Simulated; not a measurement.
# Rb2S6Y2Zn2, LDA: a self-consistent calculation at fixed positions

Program: an electronic-structure code (development build), plane waves with its own PAW datasets. The cell is a known structure type with other elements put in, then strained and with its atoms displaced. It was generated, and needn't be a real material.

## Input

Lengths are in Å, energies in eV and positions fractional. Keys for the starting density, mixing and convergence are left out.

```yaml
crystal:
  lattice:
    - [3.965917, 0.002881, -0.001483]
    - [1.977457, -7.58697, 0.007736]
    - [0.003913, 0.011717, -10.472388]
  atoms:
    - { symbol: Rb, position: [0.664635, 0.499449, 0.766808] }
    - { symbol: Rb, position: [0.234771, 0.504168, 0.263535] }
    - { symbol: S, position: [0.38311, 0.261972, 0.91969] }
    - { symbol: S, position: [0.633788, 0.784758, 0.429108] }
    - { symbol: S, position: [0.682773, 0.75308, 0.063594] }
    - { symbol: S, position: [0.428792, 0.198615, 0.571886] }
    - { symbol: "Y", position: [0.939368, 0.025304, 0.00076] }
    - { symbol: "Y", position: [0.054806, 0.006177, 0.471044] }
    - { symbol: S, position: [0.035715, 0.894701, 0.776035] }
    - { symbol: S, position: [0.978904, 0.109491, 0.2561] }
    - { symbol: Zn, position: [0.442012, 0.103986, 0.723306] }
    - { symbol: Zn, position: [0.51458, 0.896443, 0.238588] }
kpoints:
  mp_grid: { grid: [5, 3, 2], shift: [0.5, 0.5, 0.5] }
magnetization:
  spin_polarized: false
scf:
  occupations: { method: fermi_dirac, width: 0.0113 }
  lower_state_search: "off"
hamiltonian:
  pseudopotentials: { kind: paw }
  xc: lda
basis:
  ecutwfc: 420
```

## Result

- Free energy: -25556.8987 eV per cell, -2129.7416 eV per atom (its zero depends on the PAW datasets)
- Energy extrapolated to zero smearing: -25556.8987 eV per cell
- Valence electrons: 100
- k-points at the start of the run: 15
- Spin: not polarised

Electrons near each atom are the smooth valence density's integral over a sphere (radii in Å: Rb 1.40, S 1.32, Y 1.40, Zn 1.40). The spheres may overlap, only waves up to 11 Å⁻¹ are summed, and the values aren't ionic charges.

| Atom | Electrons |
|---|---|
| Rb 1 | 7.46 |
| Rb 2 | 7.44 |
| S 3 | 5.36 |
| S 4 | 5.47 |
| S 5 | 5.36 |
| S 6 | 6.05 |
| Y 7 | 8.90 |
| Y 8 | 9.10 |
| S 9 | 5.31 |
| S 10 | 5.46 |
| Zn 11 | 12.17 |
| Zn 12 | 11.73 |

Long-wave Fourier components of the smooth valence density, as its integral over the cell times exp(-iG·r), in electrons:

| h k l | d, Å | Re | Im |
|---|---|---|---|
| 0 0 1 | 10.472 | -0.03 | -1.44 |
| 0 1 0 | 7.588 | 32.1 | -1.59 |
| 0 1 -1 | 6.151 | -18.7 | 2.90 |
| 0 1 1 | 6.138 | 12.4 | -0.44 |
| 0 0 2 | 5.236 | -14.8 | 2.96 |
| 0 1 -2 | 4.314 | 6.81 | 1.82 |
| 0 1 2 | 4.305 | 3.96 | -3.57 |
| 1 0 0 | 3.838 | -10.9 | -1.32 |
| 1 1 0 | 3.836 | -7.01 | -0.59 |
| 0 2 0 | 3.794 | 16.3 | -2.79 |
| 1 0 1 | 3.606 | 1.87 | 1.01 |
| 1 0 -1 | 3.603 | 2.67 | 10.4 |
| 1 1 1 | 3.602 | -3.23 | 4.49 |
| 1 1 -1 | 3.602 | 7.59 | 1.20 |

This state isn't known to be the ground state.
